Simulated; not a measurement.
# Nd2Sn6, PBE: a self-consistent calculation at fixed positions

Program: an electronic-structure code (development build), plane waves with its own PAW datasets. The cell matches entry 1523883 of the Crystallography Open Database, at 1.041 times its volume per atom.

## Input

Lengths are in Å, energies in eV and positions fractional. Keys for the starting density, mixing and convergence are left out.

```yaml
crystal:
  lattice:
    - [4.76872234, 0.0, 4.76872234]
    - [0.0, 4.76872234, 0.0]
    - [4.76872234, 0.0, -4.76872234]
  atoms:
    - { symbol: Nd, position: [0.0, 0.0, 0.0], spin: 3.0 }
    - { symbol: Nd, position: [0.5, 0.0, 0.5], spin: -3.0 }
    - { symbol: Sn, position: [0.25, 0.5, 0.75], spin: 0.0 }
    - { symbol: Sn, position: [0.75, 0.5, 0.25], spin: 0.0 }
    - { symbol: Sn, position: [0.0, 0.0, 0.5], spin: 0.0 }
    - { symbol: Sn, position: [0.5, 0.0, 0.0], spin: 0.0 }
    - { symbol: Sn, position: [0.25, 0.5, 0.25], spin: 0.0 }
    - { symbol: Sn, position: [0.75, 0.5, 0.75], spin: 0.0 }
kpoints:
  mp_grid: { grid: [3, 4, 3], shift: [0.0, 0.0, 0.0] }
magnetization:
  spin_polarized: true
scf:
  occupations: { method: cold, width: 0.0301 }
hamiltonian:
  pseudopotentials: { kind: paw }
  xc: pbe
basis:
  ecutwfc: 420
```

## Result

- Free energy: -50811.7281 eV per cell, -6351.4660 eV per atom (its zero depends on the PAW datasets)
- Energy extrapolated to zero smearing: -50811.7278 eV per cell
- Valence electrons: 112
- k-points at the start of the run: 19 (the crystal's symmetry wasn't imposed)
- Spin: collinear
- Total spin moment of the cell: about 0.0 μB

Electrons near each atom are the smooth valence density's integral over a sphere (radii in Å: Nd 1.40, Sn 1.40). The spheres may overlap, only waves up to 11 Å⁻¹ are summed, and the values aren't ionic charges. The spin moments are the program's own, from other spheres that don't overlap.

| Atom | Electrons | Spin moment, μB |
|---|---|---|
| Nd 1 | 11.59 | 3.43 |
| Nd 2 | 11.59 | -3.43 |
| Sn 3 | 12.20 | 0.00 |
| Sn 4 | 12.20 | 0.00 |
| Sn 5 | 12.19 | 0.00 |
| Sn 6 | 12.19 | 0.00 |
| Sn 7 | 12.20 | 0.00 |
| Sn 8 | 12.20 | 0.00 |

Long-wave Fourier components of the smooth valence density, as its integral over the cell times exp(-iG·r), in electrons:

| h k l | d, Å | Re | Im |
|---|---|---|---|
| 0 1 0 | 4.769 | -1.91 | 0.00 |
| 1 0 1 | 4.769 | -1.91 | 0.00 |
| 1 0 -1 | 4.769 | -1.91 | 0.00 |
| 0 0 2 | 3.372 | -2.96 | 0.00 |
| 1 1 1 | 3.372 | -2.95 | 0.00 |
| 1 1 -1 | 3.372 | -2.95 | 0.00 |
| 1 -1 1 | 3.372 | -2.95 | 0.00 |
| 1 -1 -1 | 3.372 | -2.95 | 0.00 |
| 2 0 0 | 3.372 | -2.96 | 0.00 |
| 0 1 2 | 2.753 | 56.8 | 0.00 |
| 0 1 -2 | 2.753 | 56.8 | 0.00 |
| 2 1 0 | 2.753 | 56.8 | 0.00 |
| 2 -1 0 | 2.753 | 56.8 | 0.00 |
| 0 2 0 | 2.384 | 48.1 | 0.00 |

This state isn't known to be the ground state. An open f shell has many self-consistent states, and a run often ends in a higher one.
